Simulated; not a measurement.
# Bi2O6Al2, r2SCAN: a self-consistent calculation at fixed positions

Program: an electronic-structure code (development build), plane waves with its own PAW datasets. The cell matches entry 4002369 of the Crystallography Open Database, at 1.039 times its volume per atom.

## Input

Lengths are in Å, energies in eV and positions fractional. Keys for the starting density, mixing and convergence are left out.

```yaml
crystal:
  lattice:
    - [2.722391, 4.715315, 0.0]
    - [-2.722391, 4.715315, 0.0]
    - [0.0, -3.143543, 4.522024]
  atoms:
    - { symbol: Bi, position: [0.0, 0.0, 0.0] }
    - { symbol: Bi, position: [0.5, 0.5, 0.5] }
    - { symbol: O, position: [0.4907, 0.4354, 0.8743] }
    - { symbol: O, position: [0.9482, 0.4907, 0.8743] }
    - { symbol: O, position: [0.4354, 0.9482, 0.8743] }
    - { symbol: O, position: [0.4482, 0.9354, 0.3743] }
    - { symbol: O, position: [0.9354, 0.9907, 0.3743] }
    - { symbol: O, position: [0.9907, 0.4482, 0.3743] }
    - { symbol: Al, position: [0.2222, 0.2222, 0.6666] }
    - { symbol: Al, position: [0.7222, 0.7222, 0.1666] }
kpoints:
  mp_grid: { grid: [4, 4, 4], shift: [0.0, 0.0, 0.0] }
magnetization:
  spin_polarized: false
scf:
  occupations: { method: fermi_dirac }
  lower_state_search: "off"
hamiltonian:
  pseudopotentials: { kind: paw }
  xc: r2scan
total_charge: 2
basis:
  ecutwfc: 500
```

## Result

- Free energy: -29340.0294 eV per cell, -2934.0029 eV per atom (its zero depends on the PAW datasets)
- Energy extrapolated to zero smearing: -29339.9332 eV per cell
- Valence electrons: 70
- k-points at the start of the run: 13
- Spin: not polarised

Electrons near each atom are the smooth valence density's integral over a sphere (radii in Å: Bi 1.40, O 0.95, Al 1.40). The spheres may overlap, only waves up to 11 Å⁻¹ are summed, and the values aren't ionic charges.

| Atom | Electrons |
|---|---|
| Bi 1 | 12.40 |
| Bi 2 | 12.40 |
| O 3 | 5.66 |
| O 4 | 5.66 |
| O 5 | 5.66 |
| O 6 | 5.66 |
| O 7 | 5.66 |
| O 8 | 5.66 |
| Al 9 | 3.33 |
| Al 10 | 3.33 |

Long-wave Fourier components of the smooth valence density, as its integral over the cell times exp(-iG·r), in electrons:

| h k l | d, Å | Re | Im |
|---|---|---|---|
| 0 1 -1 | 3.872 | 9.66 | 6.66 |
| 1 0 -1 | 3.872 | 9.66 | 6.66 |
| 1 1 0 | 3.872 | 9.66 | -6.66 |
| 0 1 1 | 2.753 | 9.70 | -6.19 |
| 1 0 1 | 2.753 | 9.70 | -6.19 |
| 1 1 -2 | 2.753 | 9.70 | 6.19 |
| 1 2 -1 | 2.722 | 6.02 | 0.00 |
| 1 -1 0 | 2.722 | 6.02 | 0.00 |
| 2 1 -1 | 2.722 | 6.02 | 0.00 |
| 1 2 0 | 2.332 | 3.57 | -3.54 |
| 1 -1 1 | 2.332 | 3.57 | -3.54 |
| 1 -1 -1 | 2.332 | -3.57 | -3.54 |
| 2 1 0 | 2.332 | -3.57 | 3.54 |
| 1 2 -2 | 2.332 | -3.57 | -3.54 |

This state isn't known to be the ground state.
